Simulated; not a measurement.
# F6CsBr, r2SCAN: a self-consistent calculation at fixed positions

Program: an electronic-structure code (development build), plane waves with its own PAW datasets. The cell is disordered. It was generated, and needn't be a real material.

## Input

Lengths are in Å, energies in eV and positions fractional. Keys for the starting density, mixing and convergence are left out.

```yaml
crystal:
  lattice:
    - [5.354739, 0.766545, -0.568846]
    - [0.409165, 5.115105, -0.429004]
    - [0.384636, 0.347718, 5.308661]
  atoms:
    - { symbol: F, position: [0.303671, 0.402482, 0.813308] }
    - { symbol: F, position: [0.33348, 0.527583, 0.477725] }
    - { symbol: F, position: [0.161601, 0.285041, 0.331028] }
    - { symbol: F, position: [0.032258, 0.067694, 0.104164] }
    - { symbol: F, position: [0.169093, 0.684141, 0.117271] }
    - { symbol: F, position: [0.495473, 0.727037, 0.154475] }
    - { symbol: Cs, position: [0.780859, 0.795646, 0.660383] }
    - { symbol: Br, position: [0.558687, 0.266762, 0.163476] }
kpoints:
  mp_grid: { grid: [4, 4, 4], shift: [0.5, 0.5, 0.5] }
magnetization:
  spin_polarized: false
scf:
  occupations: { method: fermi_dirac }
  lower_state_search: "off"
hamiltonian:
  pseudopotentials: { kind: paw }
  xc: r2scan
basis:
  ecutwfc: 500
```

## Result

- Free energy: -13321.5546 eV per cell, -1665.1943 eV per atom (its zero depends on the PAW datasets)
- Energy extrapolated to zero smearing: -13321.3926 eV per cell
- Valence electrons: 58
- k-points at the start of the run: 32
- Spin: not polarised

Electrons near each atom are the smooth valence density's integral over a sphere (radii in Å: F 0.96, Cs 1.40, Br 1.40). The spheres may overlap, only waves up to 11 Å⁻¹ are summed, and the values aren't ionic charges.

| Atom | Electrons |
|---|---|
| F 1 | 6.49 |
| F 2 | 6.50 |
| F 3 | 6.46 |
| F 4 | 6.45 |
| F 5 | 6.48 |
| F 6 | 6.52 |
| Cs 7 | 6.67 |
| Br 8 | 5.64 |

Long-wave Fourier components of the smooth valence density, as its integral over the cell times exp(-iG·r), in electrons:

| h k l | d, Å | Re | Im |
|---|---|---|---|
| 0 0 1 | 5.332 | 5.96 | -13.3 |
| 1 0 0 | 5.296 | -2.49 | -16.6 |
| 0 1 0 | 5.015 | -9.44 | 1.55 |
| 1 1 0 | 4.140 | 3.71 | 9.67 |
| 1 0 -1 | 3.799 | 8.43 | -0.06 |
| 1 0 1 | 3.718 | -4.68 | -2.12 |
| 0 1 -1 | 3.666 | 6.78 | 4.04 |
| 0 1 1 | 3.640 | 4.53 | -0.38 |
| 1 1 -1 | 3.307 | 16.2 | 3.87 |
| 1 -1 0 | 3.288 | 13.7 | 16.0 |
| 1 1 1 | 3.235 | -1.26 | -9.99 |
| 1 -1 -1 | 2.810 | -6.60 | -6.37 |
| 1 -1 1 | 2.788 | 0.35 | -0.02 |
| 0 0 2 | 2.666 | -3.23 | -8.88 |

This state isn't known to be the ground state.
